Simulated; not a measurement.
# InCs2Cl6Na, PBEsol: a self-consistent calculation at fixed positions

Program: an electronic-structure code (development build), plane waves with its own PAW datasets. The cell is a slab in vacuum. It was generated, and needn't be a real material.

## Input

Lengths are in Å, energies in eV and positions fractional. Keys for the starting density, mixing and convergence are left out.

```yaml
crystal:
  lattice:
    - [10.226277, 0.0, 0.0]
    - [-0.140018, -7.328044, 0.0]
    - [0.0, 0.0, 10.464321]
  atoms:
    - { symbol: In, position: [0.609836, 0.843708, 0.080511] }
    - { symbol: Cs, position: [0.409476, 0.40096, 0.1098] }
    - { symbol: Cs, position: [0.833546, 0.332627, 0.114808] }
    - { symbol: Cl, position: [0.137995, 0.093373, 0.246126] }
    - { symbol: Cl, position: [0.601877, 0.639017, 0.231458] }
    - { symbol: Cl, position: [0.621605, 0.116111, 0.233831] }
    - { symbol: Cl, position: [0.090748, 0.668613, 0.249752] }
    - { symbol: Cl, position: [0.379645, 0.913093, 0.086738] }
    - { symbol: Cl, position: [0.844511, 0.91385, 0.07003] }
    - { symbol: Na, position: [0.144086, 0.898439, 0.039771] }
kpoints:
  mp_grid: { grid: [2, 3, 1], shift: [0.5, 0.0, 0.0] }
magnetization:
  spin_polarized: false
scf:
  occupations: { method: cold, width: 0.173 }
  lower_state_search: "off"
hamiltonian:
  pseudopotentials: { kind: paw }
  xc: pbesol
basis:
  ecutwfc: 420
```

## Result

- Free energy: -24548.2105 eV per cell, -2454.8211 eV per atom (its zero depends on the PAW datasets)
- Energy extrapolated to zero smearing: -24548.2030 eV per cell
- Valence electrons: 82
- k-points at the start of the run: 3
- Spin: not polarised

Electrons near each atom are the smooth valence density's integral over a sphere (radii in Å: In 1.40, Cs 1.40, Cl 1.28, Na 1.40). The spheres may overlap, only waves up to 11 Å⁻¹ are summed, and the values aren't ionic charges.

| Atom | Electrons |
|---|---|
| In 1 | 11.65 |
| Cs 2 | 6.70 |
| Cs 3 | 6.71 |
| Cl 4 | 6.10 |
| Cl 5 | 6.35 |
| Cl 6 | 6.23 |
| Cl 7 | 6.09 |
| Cl 8 | 6.21 |
| Cl 9 | 6.18 |
| Na 10 | 8.30 |

Long-wave Fourier components of the smooth valence density, as its integral over the cell times exp(-iG·r), in electrons:

| h k l | d, Å | Re | Im |
|---|---|---|---|
| 0 0 1 | 10.464 | 44.1 | -51.9 |
| 1 0 0 | 10.224 | -7.86 | 4.30 |
| 0 1 0 | 7.328 | 17.4 | 13.3 |
| 1 0 1 | 7.313 | -3.32 | 8.93 |
| 1 0 -1 | 7.313 | -9.66 | -1.59 |
| 1 -1 0 | 6.011 | 1.01 | 0.89 |
| 0 1 1 | 6.003 | 18.9 | 4.25 |
| 0 1 -1 | 6.003 | 9.30 | 17.4 |
| 1 1 0 | 5.903 | 2.48 | -4.38 |
| 0 0 2 | 5.232 | -2.04 | -36.8 |
| 1 -1 1 | 5.212 | 1.74 | 2.68 |
| 1 -1 -1 | 5.212 | 0.88 | 2.46 |
| 1 1 1 | 5.141 | -0.58 | -4.60 |
| 1 1 -1 | 5.141 | 3.62 | -3.28 |

This state isn't known to be the ground state.
